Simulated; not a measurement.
# CsF6Bi, PBE: a self-consistent calculation at fixed positions

Program: an electronic-structure code (development build), plane waves with its own PAW datasets. The cell is strained, with displaced atoms. It was generated, and needn't be a real material.

## Input

Lengths are in Å, energies in eV and positions fractional. Keys for the starting density, mixing and convergence are left out.

```yaml
crystal:
  lattice:
    - [3.992857, 2.296115, 2.774842]
    - [-3.949613, 2.298304, 2.710856]
    - [0.023518, -4.587545, 2.737135]
  atoms:
    - { symbol: Cs, position: [0.452298, 0.497097, 0.496854] }
    - { symbol: F, position: [0.691306, 0.765807, 0.079994] }
    - { symbol: F, position: [0.122557, 0.759727, 0.77275] }
    - { symbol: F, position: [0.811224, 0.110163, 0.721771] }
    - { symbol: F, position: [0.291544, 0.191164, 0.907708] }
    - { symbol: F, position: [0.893232, 0.281396, 0.212204] }
    - { symbol: F, position: [0.204186, 0.886628, 0.274287] }
    - { symbol: Bi, position: [0.016699, 0.023165, 0.978567] }
kpoints:
  mp_grid: { grid: [4, 4, 4], shift: [0.0, 0.0, 0.0] }
magnetization:
  spin_polarized: false
scf:
  occupations: { method: fermi_dirac }
  lower_state_search: "off"
hamiltonian:
  pseudopotentials: { kind: paw }
  xc: pbe
basis:
  ecutwfc: 420
```

## Result

- Free energy: -22915.7888 eV per cell, -2864.4736 eV per atom (its zero depends on the PAW datasets)
- Energy extrapolated to zero smearing: -22915.7888 eV per cell
- Valence electrons: 66
- k-points at the start of the run: 36
- Spin: not polarised

Electrons near each atom are the smooth valence density's integral over a sphere (radii in Å: Cs 1.40, F 0.96, Bi 1.40). The spheres may overlap, only waves up to 11 Å⁻¹ are summed, and the values aren't ionic charges.

| Atom | Electrons |
|---|---|
| Cs 1 | 6.70 |
| F 2 | 6.62 |
| F 3 | 6.80 |
| F 4 | 6.82 |
| F 5 | 6.90 |
| F 6 | 6.71 |
| F 7 | 6.69 |
| Bi 8 | 14.31 |

Long-wave Fourier components of the smooth valence density, as the integral over the cell of the density times exp(-iG·r), in electrons:

| h k l | d, Å | Re | Im |
|---|---|---|---|
| 1 0 0 | 5.314 | 15.6 | -3.81 |
| 0 0 1 | 5.274 | 16.8 | 1.79 |
| 0 1 0 | 5.243 | 17.3 | -0.99 |
| 0 1 -1 | 3.975 | 12.6 | -4.97 |
| 1 0 -1 | 3.973 | 9.13 | -1.10 |
| 1 -1 0 | 3.971 | 11.6 | 0.39 |
| 1 0 1 | 3.550 | 13.1 | 2.22 |
| 1 1 0 | 3.532 | 18.1 | -4.84 |
| 0 1 1 | 3.506 | 15.3 | 2.59 |
| 1 -1 1 | 3.189 | 12.6 | 1.20 |
| 1 1 -1 | 3.177 | 9.14 | -7.96 |
| 1 -1 -1 | 3.156 | 11.7 | -3.29 |
| 1 1 1 | 2.741 | -17.9 | -2.65 |
| 2 0 0 | 2.657 | -6.28 | -0.39 |

This state isn't known to be the ground state.
